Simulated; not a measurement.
# Pd3S8P2Se, a composed functional: a self-consistent calculation at fixed positions

Program: an electronic-structure code (development build), plane waves with its own PAW datasets. The cell is a crystal's, with a point defect. It was generated, and needn't be a real material.

## Input

Lengths are in Å, energies in eV and positions fractional. Keys for the starting density, mixing and convergence are left out.

```yaml
crystal:
  lattice:
    - [7.105396, 0.126639, 0.1543]
    - [-3.443025, 5.996685, -0.010671]
    - [0.163397, 0.081289, 7.689746]
  atoms:
    - { symbol: Pd, position: [0.485198, 0.999486, 0.997996] }
    - { symbol: Pd, position: [0.006325, 0.515041, 0.000684] }
    - { symbol: Pd, position: [0.49006, 0.482767, 0.997804] }
    - { symbol: S, position: [0.179722, 0.837625, 0.174474] }
    - { symbol: S, position: [0.172091, 0.346109, 0.188847] }
    - { symbol: S, position: [0.655341, 0.820794, 0.177778] }
    - { symbol: S, position: [0.843026, 0.192818, 0.809152] }
    - { symbol: S, position: [0.3438, 0.169437, 0.821193] }
    - { symbol: S, position: [0.814997, 0.64542, 0.808961] }
    - { symbol: P, position: [0.33912, 0.660353, 0.292545] }
    - { symbol: P, position: [0.679017, 0.337523, 0.698449] }
    - { symbol: S, position: [0.329946, 0.668004, 0.57367] }
    - { symbol: S, position: [0.674401, 0.353146, 0.417149] }
    - { symbol: Se, position: [0.09789, 0.049606, 0.541376] }
kpoints:
  mp_grid: { grid: [3, 3, 3], shift: [0.5, 0.0, 0.5] }
magnetization:
  spin_polarized: false
scf:
  occupations: { method: fermi_dirac, width: 0.0969 }
  lower_state_search: "off"
hamiltonian:
  pseudopotentials: { kind: paw }
  xc: { exchange: { rpbe: 0.65, slater: 0.35 }, correlation: lda }
basis:
  ecutwfc: 420
```

## Result

- Free energy: -35113.3373 eV per cell, -2508.0955 eV per atom (its zero depends on the PAW datasets)
- Energy extrapolated to zero smearing: -35113.2074 eV per cell
- Valence electrons: 128
- k-points at the start of the run: 14
- Spin: not polarised

Electrons near each atom are the smooth valence density's integral over a sphere (radii in Å: Pd 1.40, S 1.32, P 1.39, Se 1.40). The spheres may overlap, only waves up to 11 Å⁻¹ are summed, and the values aren't ionic charges.

| Atom | Electrons |
|---|---|
| Pd 1 | 17.35 |
| Pd 2 | 17.24 |
| Pd 3 | 17.35 |
| S 4 | 5.39 |
| S 5 | 5.40 |
| S 6 | 5.34 |
| S 7 | 5.38 |
| S 8 | 5.39 |
| S 9 | 5.42 |
| P 10 | 5.07 |
| P 11 | 5.15 |
| S 12 | 5.19 |
| S 13 | 5.18 |
| Se 14 | 14.59 |

Long-wave Fourier components of the smooth valence density, as its integral over the cell times exp(-iG·r), in electrons:

| h k l | d, Å | Re | Im |
|---|---|---|---|
| 0 0 1 | 7.683 | 36.4 | 4.11 |
| 1 0 0 | 6.220 | -9.06 | -11.3 |
| 0 1 0 | 6.056 | -8.68 | -4.62 |
| 1 -1 0 | 6.031 | -6.96 | -7.51 |
| 1 0 1 | 4.951 | -27.6 | 7.15 |
| 1 -1 1 | 4.805 | -11.5 | 3.55 |
| 0 1 1 | 4.804 | -10.6 | 6.98 |
| 1 0 -1 | 4.726 | -13.0 | 0.90 |
| 0 1 -1 | 4.710 | -30.6 | 0.64 |
| 1 -1 -1 | 4.686 | -31.2 | -1.78 |
| 0 0 2 | 3.842 | 37.5 | -6.13 |
| 1 1 0 | 3.564 | -1.51 | -9.30 |
| 2 -1 0 | 3.549 | -1.66 | -6.95 |
| 1 -2 0 | 3.457 | 3.25 | 2.26 |

This state isn't known to be the ground state.
